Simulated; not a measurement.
# Bi2P2S6, PBE: a self-consistent calculation at fixed positions

Program: an electronic-structure code (development build), plane waves with its own PAW datasets. The cell is a known structure type with other elements put in, then strained and with its atoms displaced. It was generated, and needn't be a real material.

## Input

Lengths are in Å, energies in eV and positions fractional. Keys for the starting density, mixing and convergence are left out.

```yaml
crystal:
  lattice:
    - [2.946691, 5.438106, 0.053635]
    - [-3.150449, 5.555746, -0.017612]
    - [-3.008161, 1.912835, 6.438874]
  atoms:
    - { symbol: Bi, position: [0.316492, 0.354635, 0.988095] }
    - { symbol: Bi, position: [0.720348, 0.625567, 0.027573] }
    - { symbol: P, position: [0.034351, 0.91005, 0.175895] }
    - { symbol: P, position: [0.950483, 0.07982, 0.847596] }
    - { symbol: S, position: [0.760395, 0.105121, 0.286847] }
    - { symbol: S, position: [0.082524, 0.497164, 0.259532] }
    - { symbol: S, position: [0.397289, 0.833901, 0.270128] }
    - { symbol: S, position: [0.282516, 0.819442, 0.764383] }
    - { symbol: S, position: [0.91542, 0.496418, 0.742073] }
    - { symbol: S, position: [0.622049, 0.149207, 0.749637] }
kpoints:
  mp_grid: { grid: [4, 4, 3], shift: [0.0, 0.0, 0.0] }
magnetization:
  spin_polarized: false
scf:
  occupations: { method: fermi_dirac }
  lower_state_search: "off"
hamiltonian:
  pseudopotentials: { kind: paw }
  xc: pbe
basis:
  ecutwfc: 420
```

## Result

- Free energy: -31715.0818 eV per cell, -3171.5082 eV per atom (its zero depends on the PAW datasets)
- Energy extrapolated to zero smearing: -31715.0275 eV per cell
- Valence electrons: 76
- k-points at the start of the run: 26
- Spin: not polarised

Electrons near each atom are the smooth valence density's integral over a sphere (radii in Å: Bi 1.40, P 1.39, S 1.32). The spheres may overlap, only waves up to 11 Å⁻¹ are summed, and the values aren't ionic charges.

| Atom | Electrons |
|---|---|
| Bi 1 | 12.87 |
| Bi 2 | 12.94 |
| P 3 | 5.50 |
| P 4 | 5.40 |
| S 5 | 5.59 |
| S 6 | 5.47 |
| S 7 | 5.38 |
| S 8 | 5.44 |
| S 9 | 5.36 |
| S 10 | 5.58 |

Long-wave Fourier components of the smooth valence density, as its integral over the cell times exp(-iG·r), in electrons:

| h k l | d, Å | Re | Im |
|---|---|---|---|
| 0 0 1 | 6.467 | 27.2 | -1.38 |
| 1 1 0 | 5.276 | -5.64 | 1.56 |
| 0 1 1 | 5.194 | -6.75 | -1.08 |
| 1 0 0 | 5.093 | 0.12 | 1.65 |
| 1 1 1 | 4.795 | -7.72 | 1.84 |
| 0 1 0 | 4.764 | -7.85 | 0.67 |
| 1 0 -1 | 4.569 | -3.22 | 0.98 |
| 1 1 -1 | 3.623 | -7.65 | -0.79 |
| 1 0 1 | 3.604 | -3.30 | -0.90 |
| 0 1 2 | 3.583 | -9.23 | 0.97 |
| 0 0 2 | 3.233 | -2.51 | 1.25 |
| 1 2 1 | 3.193 | 13.2 | -0.82 |
| 1 1 2 | 3.180 | -12.5 | 2.92 |
| 0 1 -1 | 3.180 | -13.1 | -0.32 |

This state isn't known to be the ground state.
